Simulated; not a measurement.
# Li, PBE: a self-consistent calculation at fixed positions

Program: an electronic-structure code (development build), plane waves with its own PAW datasets. The system is an isolated atom, molecule or cluster in a periodic box.

## Input

Lengths are in Å, energies in eV and positions fractional. Keys for the starting density, mixing and convergence are left out.

```yaml
crystal:
  lattice:
    - [7.075359, 0.0, 0.0]
    - [0.0, 6.584883, 0.0]
    - [0.0, 0.0, 8.819504]
  atoms:
    - { symbol: Li, position: [0.5485, 0.893791, 0.698771] }
kpoints:
  mp_grid: { grid: [1, 1, 1], shift: [0.0, 0.0, 0.0] }
magnetization:
  spin_polarized: false
scf:
  occupations: { method: fermi_dirac }
  lower_state_search: "off"
hamiltonian:
  pseudopotentials: { kind: paw }
  xc: pbe
basis:
  ecutwfc: 420
```

## Result

- Free energy: -203.2196 eV per cell, -203.2196 eV per atom (its zero depends on the PAW datasets)
- Energy extrapolated to zero smearing: -203.1503 eV per cell
- Valence electrons: 3
- k-points at the start of the run: 1
- Spin: not polarised

Electrons near each atom are the smooth valence density's integral over a sphere (radii in Å: Li 1.40). The spheres may overlap, only waves up to 11 Å⁻¹ are summed, and the values aren't ionic charges.

| Atom | Electrons |
|---|---|
| Li 1 | 2.16 |

Long-wave Fourier components of the smooth valence density, as its integral over the cell times exp(-iG·r), in electrons:

| h k l | d, Å | Re | Im |
|---|---|---|---|
| 0 0 1 | 8.819 | -0.82 | 2.46 |
| 1 0 0 | 7.075 | -2.28 | 0.72 |
| 0 1 0 | 6.585 | 1.81 | 1.43 |
| 1 0 1 | 5.519 | 0.04 | -2.22 |
| 1 0 -1 | 5.519 | 1.30 | 1.79 |
| 0 1 1 | 5.276 | -1.81 | 1.19 |
| 0 1 -1 | 5.276 | 0.73 | -2.03 |
| 1 1 0 | 4.820 | -1.94 | -0.74 |
| 1 -1 0 | 4.820 | -1.17 | 1.72 |
| 0 0 2 | 4.410 | -1.66 | -1.25 |
| 1 1 1 | 4.230 | 1.26 | -1.54 |
| 1 1 -1 | 4.230 | -0.08 | 1.99 |
| 1 -1 1 | 4.230 | -1.21 | -1.59 |
| 1 -1 -1 | 4.230 | 1.92 | 0.55 |

This state isn't known to be the ground state.
